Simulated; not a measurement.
# Au3Gd3In3, a composed functional: a self-consistent calculation at fixed positions

Program: an electronic-structure code (development build), plane waves with its own PAW datasets. The cell is strained, with displaced atoms. It was generated, and needn't be a real material.

## Input

Lengths are in Å, energies in eV and positions fractional. Keys for the starting density, mixing and convergence are left out.

```yaml
crystal:
  lattice:
    - [7.894996, 0.002262, -0.003643]
    - [-3.945539, 6.843196, 0.006255]
    - [-0.001883, 0.002646, 4.083683]
  atoms:
    - { symbol: Au, position: [0.002135, 0.991466, 0.389653] }
    - { symbol: Au, position: [0.317573, 0.674317, 0.97084] }
    - { symbol: Au, position: [0.616664, 0.310858, 0.960081] }
    - { symbol: Gd, position: [0.610034, 0.941273, 0.508575] }
    - { symbol: Gd, position: [0.405412, 0.421434, 0.496258] }
    - { symbol: Gd, position: [0.042627, 0.636458, 0.475258] }
    - { symbol: In, position: [0.272887, 0.034815, 0.996274] }
    - { symbol: In, position: [0.738391, 0.732915, 0.007296] }
    - { symbol: In, position: [0.968921, 0.233134, 0.032141] }
kpoints:
  mp_grid: { grid: [3, 3, 5], shift: [0.0, 0.0, 0.5] }
magnetization:
  spin_polarized: false
scf:
  occupations: { method: cold, width: 0.0702 }
hamiltonian:
  pseudopotentials: { kind: paw }
  xc: { exchange: r2scan, correlation: pbesol }
basis:
  ecutwfc: 500
```

## Result

- Free energy: -84448.4135 eV per cell, -9383.1571 eV per atom (its zero depends on the PAW datasets)
- Energy extrapolated to zero smearing: -84448.4211 eV per cell
- Valence electrons: 150
- k-points at the start of the run: 23
- Spin: not polarised

Electrons near each atom are the smooth valence density's integral over a sphere (radii in Å: Au 1.40, Gd 1.40, In 1.40). The spheres may overlap, only waves up to 11 Å⁻¹ are summed, and the values aren't ionic charges.

| Atom | Electrons |
|---|---|
| Au 1 | 18.15 |
| Au 2 | 18.00 |
| Au 3 | 17.95 |
| Gd 4 | 15.91 |
| Gd 5 | 15.87 |
| Gd 6 | 15.87 |
| In 7 | 11.65 |
| In 8 | 11.62 |
| In 9 | 11.53 |

Long-wave Fourier components of the smooth valence density, as its integral over the cell times exp(-iG·r), in electrons:

| h k l | d, Å | Re | Im |
|---|---|---|---|
| 0 1 0 | 6.844 | 4.53 | 7.97 |
| 1 0 0 | 6.841 | -3.97 | -5.03 |
| 1 -1 0 | 6.837 | 6.75 | 2.38 |
| 0 0 1 | 4.084 | 6.53 | -6.72 |
| 1 1 0 | 3.951 | 20.0 | 15.4 |
| 1 -2 0 | 3.950 | 22.5 | 13.9 |
| 2 -1 0 | 3.947 | 4.09 | 3.07 |
| 0 1 1 | 3.509 | -4.50 | -18.9 |
| 1 -1 -1 | 3.508 | -11.6 | 3.77 |
| 1 0 -1 | 3.507 | -10.9 | 16.5 |
| 1 0 1 | 3.506 | -11.4 | -15.0 |
| 0 1 -1 | 3.505 | -6.74 | -1.37 |
| 1 -1 1 | 3.504 | -9.64 | -17.1 |
| 0 2 0 | 3.422 | 0.41 | -1.26 |

This state isn't known to be the ground state.
